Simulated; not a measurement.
# Al8N9, r2SCAN: a self-consistent calculation at fixed positions

Program: an electronic-structure code (development build), plane waves with its own PAW datasets. The cell is a slab in vacuum. It was generated, and needn't be a real material.

## Input

Lengths are in Å, energies in eV and positions fractional. Keys for the starting density, mixing and convergence are left out.

```yaml
crystal:
  lattice:
    - [9.33457308, 0.0, 0.0]
    - [-4.66728654, 8.08397742, 0.0]
    - [0.0, 0.0, 12.0]
  atoms:
    - { symbol: Al, position: [0.0, 0.333333333, 0.5] }
    - { symbol: Al, position: [0.0, 0.666666667, 0.5] }
    - { symbol: Al, position: [0.333333333, 0.0, 0.5] }
    - { symbol: Al, position: [0.333333333, 0.333333333, 0.5] }
    - { symbol: Al, position: [0.333333333, 0.666666667, 0.5] }
    - { symbol: Al, position: [0.666666667, 0.0, 0.5] }
    - { symbol: Al, position: [0.666666667, 0.333333333, 0.5] }
    - { symbol: Al, position: [0.666666667, 0.666666667, 0.5] }
    - { symbol: "N", position: [0.111111111, 0.222222222, 0.5], spin: 1.0 }
    - { symbol: "N", position: [0.111111111, 0.555555556, 0.5] }
    - { symbol: "N", position: [0.111111111, 0.888888889, 0.5], spin: 1.0 }
    - { symbol: "N", position: [0.444444444, 0.222222222, 0.5] }
    - { symbol: "N", position: [0.444444444, 0.555555556, 0.5] }
    - { symbol: "N", position: [0.444444444, 0.888888889, 0.5] }
    - { symbol: "N", position: [0.777777778, 0.222222222, 0.5] }
    - { symbol: "N", position: [0.777777778, 0.555555556, 0.5] }
    - { symbol: "N", position: [0.777777778, 0.888888889, 0.5], spin: 1.0 }
kpoints:
  mp_grid: { grid: [3, 3, 1], shift: [0.0, 0.0, 0.0] }
magnetization:
  spin_polarized: true
scf:
  occupations: { method: fermi_dirac }
hamiltonian:
  pseudopotentials: { kind: paw }
  xc: r2scan
basis:
  ecutwfc: 500
```

## Result

- Free energy: -7794.8878 eV per cell, -458.5228 eV per atom (its zero depends on the PAW datasets)
- Energy extrapolated to zero smearing: -7794.8760 eV per cell
- Valence electrons: 69
- k-points at the start of the run: 5 (the crystal's symmetry wasn't imposed)
- Spin: collinear
- Total spin moment of the cell: about 3.0 μB

Electrons near each atom are the smooth valence density's integral over a sphere (radii in Å: Al 1.40, N 1.02). The spheres may overlap, only waves up to 11 Å⁻¹ are summed, and the values aren't ionic charges. The spin moments are the program's own, from other spheres that don't overlap.

| Atom | Electrons | Spin moment, μB |
|---|---|---|
| Al 1 | 3.43 | 0.00 |
| Al 2 | 3.42 | 0.00 |
| Al 3 | 3.42 | 0.00 |
| Al 4 | 3.43 | 0.00 |
| Al 5 | 3.44 | 0.00 |
| Al 6 | 3.42 | 0.00 |
| Al 7 | 3.45 | 0.00 |
| Al 8 | 3.42 | 0.00 |
| N 9 | 4.79 | 0.64 |
| N 10 | 5.15 | 0.05 |
| N 11 | 4.79 | 0.59 |
| N 12 | 5.15 | 0.01 |
| N 13 | 5.15 | 0.05 |
| N 14 | 5.15 | 0.05 |
| N 15 | 5.15 | 0.01 |
| N 16 | 5.16 | 0.00 |
| N 17 | 4.79 | 0.59 |

Long-wave Fourier components of the smooth valence density, as its integral over the cell times exp(-iG·r), in electrons:

| h k l | d, Å | Re | Im |
|---|---|---|---|
| 0 0 1 | 12.000 | -65.8 | 0.00 |
| 1 0 0 | 8.084 | -2.22 | 0.14 |
| 1 -1 0 | 8.084 | -2.22 | -0.14 |
| 0 1 0 | 8.084 | -2.15 | 0.09 |
| 1 0 1 | 6.705 | 2.06 | -0.10 |
| 1 0 -1 | 6.705 | 2.06 | -0.10 |
| 1 -1 1 | 6.705 | 2.06 | 0.10 |
| 1 -1 -1 | 6.705 | 2.06 | 0.10 |
| 0 1 1 | 6.705 | 2.02 | -0.03 |
| 0 1 -1 | 6.705 | 2.02 | -0.03 |
| 0 0 2 | 6.000 | 57.6 | 0.00 |
| 1 0 2 | 4.818 | -1.64 | 0.02 |
| 1 0 -2 | 4.818 | -1.64 | 0.02 |
| 1 -1 2 | 4.818 | -1.64 | -0.02 |

This state isn't known to be the ground state.
